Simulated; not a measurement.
# O4Bi2SrEr, r2SCAN: a self-consistent calculation at fixed positions

Program: an electronic-structure code (development build), plane waves with its own PAW datasets. The cell is a slab in vacuum. It was generated, and needn't be a real material.

## Input

Lengths are in Å, energies in eV and positions fractional. Keys for the starting density, mixing and convergence are left out.

```yaml
crystal:
  lattice:
    - [5.521422, 0.0, 0.0]
    - [2.780912, -9.845693, 0.0]
    - [0.0, 0.0, 10.292045]
  atoms:
    - { symbol: O, position: [0.7408, 0.100821, 0.146458] }
    - { symbol: O, position: [0.275903, 0.087628, 0.113878] }
    - { symbol: O, position: [0.890643, 0.860572, 0.069249] }
    - { symbol: O, position: [0.409474, 0.820957, 0.059202] }
    - { symbol: Bi, position: [0.444299, 0.251606, 0.043216] }
    - { symbol: Bi, position: [0.204607, 0.683642, 0.161697] }
    - { symbol: Sr, position: [0.83073, 0.478069, 0.085168] }
    - { symbol: Er, position: [0.597076, 0.921835, 0.210533] }
kpoints:
  mp_grid: { grid: [4, 2, 1], shift: [0.5, 0.0, 0.0] }
magnetization:
  spin_polarized: true
scf:
  occupations: { method: fermi_dirac }
hamiltonian:
  pseudopotentials: { kind: paw }
  xc: r2scan
basis:
  ecutwfc: 500
```

## Result

- Free energy: -42745.2071 eV per cell, -5343.1509 eV per atom (its zero depends on the PAW datasets)
- Energy extrapolated to zero smearing: -42745.1449 eV per cell
- Valence electrons: 86
- k-points at the start of the run: 4
- Spin: collinear
- Total spin moment of the cell: about 3.2 μB

Electrons near each atom are the smooth valence density's integral over a sphere (radii in Å: O 0.95, Bi 1.40, Sr 1.40, Er 1.40). The spheres may overlap, only waves up to 11 Å⁻¹ are summed, and the values aren't ionic charges. The spin moments are the program's own, from other spheres that don't overlap.

| Atom | Electrons | Spin moment, μB |
|---|---|---|
| O 1 | 5.50 | 0.01 |
| O 2 | 5.46 | 0.09 |
| O 3 | 5.48 | -0.20 |
| O 4 | 5.46 | -0.11 |
| Bi 5 | 12.76 | 0.05 |
| Bi 6 | 12.76 | -0.01 |
| Sr 7 | 7.91 | 0.03 |
| Er 8 | 19.92 | 2.90 |

Long-wave Fourier components of the smooth valence density, as its integral over the cell times exp(-iG·r), in electrons:

| h k l | d, Å | Re | Im |
|---|---|---|---|
| 0 0 1 | 10.292 | 53.1 | -53.8 |
| 0 1 0 | 9.846 | 20.2 | 10.8 |
| 0 1 1 | 7.114 | 21.1 | -17.8 |
| 0 1 -1 | 7.114 | -6.98 | 17.4 |
| 1 1 0 | 5.319 | -15.4 | 15.0 |
| 1 0 0 | 5.314 | -21.0 | 1.68 |
| 0 0 2 | 5.146 | -0.95 | -50.7 |
| 0 2 0 | 4.923 | -2.90 | 7.96 |
| 1 1 1 | 4.725 | 3.36 | 20.4 |
| 1 1 -1 | 4.725 | -14.9 | -3.03 |
| 1 0 1 | 4.721 | -6.78 | 11.0 |
| 1 0 -1 | 4.721 | -14.4 | -15.5 |
| 0 1 2 | 4.561 | -4.59 | -25.3 |
| 0 1 -2 | 4.561 | -18.6 | -4.23 |

This state isn't known to be the ground state. An open f shell has many self-consistent states, and a run often ends in a higher one.
